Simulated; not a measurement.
# Al2LaCd2, PBE: a self-consistent calculation at fixed positions

Program: an electronic-structure code (development build), plane waves with its own PAW datasets. The cell is a known structure type with other elements put in, then strained and with its atoms displaced. It was generated, and needn't be a real material.

## Input

Lengths are in Å, energies in eV and positions fractional. Keys for the starting density, mixing and convergence are left out.

```yaml
crystal:
  lattice:
    - [0.002195, 4.742555, 0.106093]
    - [4.484988, 0.002195, -0.060918]
    - [2.321761, 2.236236, -5.8348]
  atoms:
    - { symbol: Al, position: [0.734352, 0.29463, 0.498808] }
    - { symbol: Al, position: [0.223276, 0.738591, 0.546604] }
    - { symbol: La, position: [0.004898, 0.03249, 0.974038] }
    - { symbol: Cd, position: [0.304189, 0.446329, 0.255252] }
    - { symbol: Cd, position: [0.685016, 0.640611, 0.745755] }
kpoints:
  mp_grid: { grid: [4, 4, 3], shift: [0.0, 0.5, 0.5] }
magnetization:
  spin_polarized: false
scf:
  occupations: { method: fermi_dirac }
  lower_state_search: "off"
hamiltonian:
  pseudopotentials: { kind: paw }
  xc: pbe
basis:
  ecutwfc: 420
```

## Result

- Free energy: -23834.6890 eV per cell, -4766.9378 eV per atom (its zero depends on the PAW datasets)
- Energy extrapolated to zero smearing: -23834.6636 eV per cell
- Valence electrons: 57
- k-points at the start of the run: 24
- Spin: not polarised

Electrons near each atom are the smooth valence density's integral over a sphere (radii in Å: Al 1.40, La 1.40, Cd 1.40). The spheres may overlap, only waves up to 11 Å⁻¹ are summed, and the values aren't ionic charges.

| Atom | Electrons |
|---|---|
| Al 1 | 1.98 |
| Al 2 | 2.05 |
| La 3 | 8.13 |
| Cd 4 | 18.86 |
| Cd 5 | 18.99 |

Long-wave Fourier components of the smooth valence density, as its integral over the cell times exp(-iG·r), in electrons:

| h k l | d, Å | Re | Im |
|---|---|---|---|
| 0 0 1 | 5.851 | 3.05 | 1.89 |
| 1 0 0 | 4.464 | -5.33 | -0.62 |
| 1 0 1 | 4.324 | -23.3 | -0.06 |
| 0 1 1 | 4.225 | -10.7 | 4.58 |
| 0 1 0 | 4.150 | -19.8 | 5.89 |
| 1 1 1 | 3.260 | 30.0 | -6.83 |
| 1 -1 0 | 3.254 | 25.5 | 7.58 |
| 1 0 -1 | 3.082 | 29.6 | 0.07 |
| 0 1 2 | 2.983 | 25.9 | -5.84 |
| 1 0 2 | 2.946 | 14.5 | 1.46 |
| 0 0 2 | 2.926 | -22.1 | 1.14 |
| 1 -1 -1 | 2.907 | -10.0 | -4.32 |
| 0 1 -1 | 2.905 | 18.8 | -5.52 |
| 1 1 0 | 2.862 | -1.70 | 0.64 |

This state isn't known to be the ground state.
